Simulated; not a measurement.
# Zn2Sb2Sr, PBE: a self-consistent calculation at fixed positions

Program: an electronic-structure code (development build), plane waves with its own PAW datasets. The cell is a known structure type with other elements put in, at an estimated volume. It was generated, and needn't be a real material.

## Input

Lengths are in Å, energies in eV and positions fractional. Keys for the starting density, mixing and convergence are left out.

```yaml
crystal:
  lattice:
    - [4.645929, 0.0, 0.0]
    - [-2.322965, 4.023493, 0.0]
    - [0.0, 0.0, 7.739921]
  atoms:
    - { symbol: Zn, position: [0.3333, 0.6667, 0.6286] }
    - { symbol: Zn, position: [0.6667, 0.3333, 0.3714] }
    - { symbol: Sb, position: [0.3333, 0.6667, 0.2571] }
    - { symbol: Sb, position: [0.6667, 0.3333, 0.7429] }
    - { symbol: Sr, position: [0.0, 0.0, 0.0] }
kpoints:
  mp_grid: { grid: [5, 5, 3], shift: [0.0, 0.0, 0.0] }
magnetization:
  spin_polarized: false
scf:
  occupations: { method: fermi_dirac }
  lower_state_search: "off"
hamiltonian:
  pseudopotentials: { kind: paw }
  xc: pbe
basis:
  ecutwfc: 420
```

## Result

- Free energy: -23153.5649 eV per cell, -4630.7130 eV per atom (its zero depends on the PAW datasets)
- Energy extrapolated to zero smearing: -23153.5596 eV per cell
- Valence electrons: 64
- k-points at the start of the run: 24
- Spin: not polarised

Electrons near each atom are the smooth valence density's integral over a sphere (radii in Å: Zn 1.40, Sb 1.40, Sr 1.40). The spheres may overlap, only waves up to 11 Å⁻¹ are summed, and the values aren't ionic charges.

| Atom | Electrons |
|---|---|
| Zn 1 | 11.00 |
| Zn 2 | 11.00 |
| Sb 3 | 13.17 |
| Sb 4 | 13.17 |
| Sr 5 | 8.01 |

Long-wave Fourier components of the smooth valence density, as its integral over the cell times exp(-iG·r), in electrons:

| h k l | d, Å | Re | Im |
|---|---|---|---|
| 0 0 1 | 7.740 | -8.17 | 0.00 |
| 1 -1 0 | 4.024 | -14.5 | 0.00 |
| 0 1 0 | 4.024 | -14.5 | 0.00 |
| 1 0 0 | 4.024 | -14.5 | 0.00 |
| 0 0 2 | 3.870 | -16.3 | 0.00 |
| 1 -1 1 | 3.570 | 18.4 | 0.00 |
| 1 -1 -1 | 3.570 | 6.15 | 0.00 |
| 0 1 1 | 3.570 | 18.4 | 0.00 |
| 0 1 -1 | 3.570 | 6.14 | 0.00 |
| 1 0 1 | 3.570 | 6.14 | 0.00 |
| 1 0 -1 | 3.570 | 18.4 | 0.00 |
| 1 -1 2 | 2.789 | 25.6 | 0.00 |
| 1 -1 -2 | 2.789 | 0.22 | 0.00 |
| 0 1 2 | 2.789 | 25.6 | 0.00 |

This state isn't known to be the ground state.
